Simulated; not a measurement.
# Cl4Pd4Be4, r2SCAN: a self-consistent calculation at fixed positions

Program: an electronic-structure code (development build), plane waves with its own PAW datasets. The cell is a known structure type with other elements put in, then strained and with its atoms displaced. It was generated, and needn't be a real material.

## Input

Lengths are in Å, energies in eV and positions fractional. Keys for the starting density, mixing and convergence are left out.

```yaml
crystal:
  lattice:
    - [0.02108, 4.854151, 3.774324]
    - [-0.01919, -4.79922, 3.701555]
    - [5.657872, -0.004209, -3.736494]
  atoms:
    - { symbol: Cl, position: [0.702929, 0.304705, 0.972945] }
    - { symbol: Cl, position: [0.343124, 0.739547, 0.03853] }
    - { symbol: Cl, position: [0.48436, 0.603722, 0.529329] }
    - { symbol: Cl, position: [0.059585, 0.930598, 0.461525] }
    - { symbol: Pd, position: [0.871043, 0.544532, 0.738038] }
    - { symbol: Pd, position: [0.798203, 0.13088, 0.257041] }
    - { symbol: Pd, position: [0.878015, 0.053035, 0.775874] }
    - { symbol: Pd, position: [0.297553, 0.112384, 0.230392] }
    - { symbol: Be, position: [0.655447, 0.616587, 0.25746] }
    - { symbol: Be, position: [0.351669, 0.392433, 0.748439] }
    - { symbol: Be, position: [0.130272, 0.58972, 0.2231] }
    - { symbol: Be, position: [0.365576, 0.894821, 0.759799] }
kpoints:
  mp_grid: { grid: [4, 4, 3], shift: [0.0, 0.5, 0.5] }
magnetization:
  spin_polarized: false
scf:
  occupations: { method: cold, width: 0.0322 }
  lower_state_search: "off"
hamiltonian:
  pseudopotentials: { kind: paw }
  xc: r2scan
basis:
  ecutwfc: 500
```

## Result

- Free energy: -32642.9371 eV per cell, -2720.2448 eV per atom (its zero depends on the PAW datasets)
- Energy extrapolated to zero smearing: -32642.9372 eV per cell
- Valence electrons: 108
- k-points at the start of the run: 24
- Spin: not polarised

Electrons near each atom are the smooth valence density's integral over a sphere (radii in Å: Cl 1.28, Pd 1.40, Be 1.31). The spheres may overlap, only waves up to 11 Å⁻¹ are summed, and the values aren't ionic charges.

| Atom | Electrons |
|---|---|
| Cl 1 | 6.37 |
| Cl 2 | 6.38 |
| Cl 3 | 6.30 |
| Cl 4 | 6.29 |
| Pd 5 | 17.15 |
| Pd 6 | 17.17 |
| Pd 7 | 17.20 |
| Pd 8 | 17.20 |
| Be 9 | 1.42 |
| Be 10 | 1.33 |
| Be 11 | 1.42 |
| Be 12 | 1.41 |

Long-wave Fourier components of the smooth valence density, as its integral over the cell times exp(-iG·r), in electrons:

| h k l | d, Å | Re | Im |
|---|---|---|---|
| 0 0 1 | 5.659 | 2.88 | -0.80 |
| 1 0 0 | 5.280 | 15.7 | 18.4 |
| 1 0 -1 | 5.257 | 18.4 | -16.9 |
| 0 1 -1 | 5.219 | 18.8 | 16.0 |
| 0 1 0 | 5.199 | 18.6 | -15.0 |
| 1 -1 0 | 4.826 | -2.55 | -0.76 |
| 1 1 -1 | 3.738 | 1.16 | 0.85 |
| 1 -1 1 | 3.687 | -11.1 | 2.25 |
| 1 -1 -1 | 3.657 | -9.43 | -0.33 |
| 1 0 1 | 3.194 | -20.5 | 16.1 |
| 0 1 -2 | 3.180 | -20.7 | 13.6 |
| 1 0 -2 | 3.179 | -12.0 | -23.4 |
| 0 1 1 | 3.167 | -12.5 | -23.6 |
| 1 1 0 | 3.119 | 14.4 | -5.85 |

This state isn't known to be the ground state.
